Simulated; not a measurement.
# EuBi2Zn2, a composed functional: a self-consistent calculation at fixed positions

Program: an electronic-structure code (development build), plane waves with its own PAW datasets. The cell is a known structure type with other elements put in, at an estimated volume. It was generated, and needn't be a real material.

## Input

Lengths are in Å, energies in eV and positions fractional. Keys for the starting density, mixing and convergence are left out.

```yaml
crystal:
  lattice:
    - [4.689406, 0.0, 0.0]
    - [-2.344703, 4.061148, 0.0]
    - [0.0, 0.0, 7.701511]
  atoms:
    - { symbol: Eu, position: [0.0, 0.0, 0.0] }
    - { symbol: Bi, position: [0.6667, 0.3333, 0.24992] }
    - { symbol: Bi, position: [0.3333, 0.6667, 0.75008] }
    - { symbol: Zn, position: [0.6667, 0.3333, 0.6276] }
    - { symbol: Zn, position: [0.3333, 0.6667, 0.3724] }
kpoints:
  mp_grid: { grid: [5, 5, 3], shift: [0.0, 0.0, 0.5] }
magnetization:
  spin_polarized: false
scf:
  occupations: { method: fermi_dirac }
  lower_state_search: "off"
hamiltonian:
  pseudopotentials: { kind: paw }
  xc: { exchange: pbe, correlation: none }
basis:
  ecutwfc: 420
```

## Result

- Free energy: -39737.4385 eV per cell, -7947.4877 eV per atom (its zero depends on the PAW datasets)
- Energy extrapolated to zero smearing: -39737.1975 eV per cell
- Valence electrons: 71
- k-points at the start of the run: 24
- Spin: not polarised

Electrons near each atom are the smooth valence density's integral over a sphere (radii in Å: Eu 1.40, Bi 1.40, Zn 1.40). The spheres may overlap, only waves up to 11 Å⁻¹ are summed, and the values aren't ionic charges.

| Atom | Electrons |
|---|---|
| Eu 1 | 14.72 |
| Bi 2 | 12.98 |
| Bi 3 | 12.98 |
| Zn 4 | 11.06 |
| Zn 5 | 11.06 |

Long-wave Fourier components of the smooth valence density, as its integral over the cell times exp(-iG·r), in electrons:

| h k l | d, Å | Re | Im |
|---|---|---|---|
| 0 0 1 | 7.702 | -0.41 | 0.00 |
| 0 1 0 | 4.061 | -8.05 | 0.00 |
| 1 0 0 | 4.061 | -8.05 | 0.00 |
| 1 -1 0 | 4.061 | -8.07 | 0.00 |
| 0 0 2 | 3.851 | -8.95 | 0.00 |
| 0 1 1 | 3.592 | 12.6 | 0.00 |
| 0 1 -1 | 3.592 | 22.3 | 0.00 |
| 1 0 1 | 3.592 | 22.3 | 0.00 |
| 1 0 -1 | 3.592 | 12.6 | 0.00 |
| 1 -1 1 | 3.592 | 12.6 | 0.00 |
| 1 -1 -1 | 3.592 | 22.3 | 0.00 |
| 0 1 2 | 2.794 | 2.58 | 0.00 |
| 0 1 -2 | 2.794 | 30.6 | 0.00 |
| 1 0 2 | 2.794 | 30.6 | 0.00 |

A later search on this cell and these settings reached a state 15 meV per atom lower, so the state above isn't the ground state.
